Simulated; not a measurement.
# AuLu, a composed functional: a self-consistent calculation at fixed positions

Program: an electronic-structure code (development build), plane waves with its own PAW datasets. The cell is a known structure type with other elements put in, then strained and with its atoms displaced. It was generated, and needn't be a real material.

## Input

Lengths are in Å, energies in eV and positions fractional. Keys for the starting density, mixing and convergence are left out.

```yaml
crystal:
  lattice:
    - [3.459692, -0.021577, 0.039189]
    - [-0.021577, 3.454411, 0.015532]
    - [0.039189, 0.015532, 3.49099]
  atoms:
    - { symbol: Au, position: [0.054314, 0.12067, 0.057401] }
    - { symbol: Lu, position: [0.545572, 0.575179, 0.553619] }
kpoints:
  mp_grid: { grid: [5, 5, 5], shift: [0.5, 0.0, 0.5] }
magnetization:
  spin_polarized: false
scf:
  occupations: { method: fermi_dirac }
  lower_state_search: "off"
hamiltonian:
  pseudopotentials: { kind: paw }
  xc: { exchange: r2scan, correlation: pbesol }
basis:
  ecutwfc: 500
```

## Result

- Free energy: -27934.5129 eV per cell, -13967.2564 eV per atom (its zero depends on the PAW datasets)
- Energy extrapolated to zero smearing: -27934.4944 eV per cell
- Valence electrons: 44
- k-points at the start of the run: 63
- Spin: not polarised

Electrons near each atom are the smooth valence density's integral over a sphere (radii in Å: Au 1.40, Lu 1.40). The spheres may overlap, only waves up to 11 Å⁻¹ are summed, and the values aren't ionic charges.

| Atom | Electrons |
|---|---|
| Au 1 | 18.02 |
| Lu 2 | 22.89 |

Long-wave Fourier components of the smooth valence density, as its integral over the cell times exp(-iG·r), in electrons:

| h k l | d, Å | Re | Im |
|---|---|---|---|
| 0 0 1 | 3.490 | -5.15 | 1.47 |
| 1 0 0 | 3.459 | -5.34 | 0.81 |
| 0 1 0 | 3.454 | -6.93 | -0.66 |
| 1 0 1 | 2.485 | 19.7 | -15.1 |
| 0 1 1 | 2.466 | 14.5 | -19.5 |
| 1 -1 0 | 2.460 | 23.5 | 6.64 |
| 0 1 -1 | 2.444 | 23.5 | -5.68 |
| 1 0 -1 | 2.429 | 24.2 | 0.93 |
| 1 1 0 | 2.429 | 15.0 | -18.6 |
| 1 -1 1 | 2.020 | -5.56 | 2.32 |
| 1 1 1 | 2.015 | -5.05 | 4.32 |
| 1 -1 -1 | 2.002 | -5.99 | -1.43 |
| 1 1 -1 | 1.973 | -6.35 | 0.53 |
| 0 0 2 | 1.745 | 12.4 | -10.3 |

This state isn't known to be the ground state.
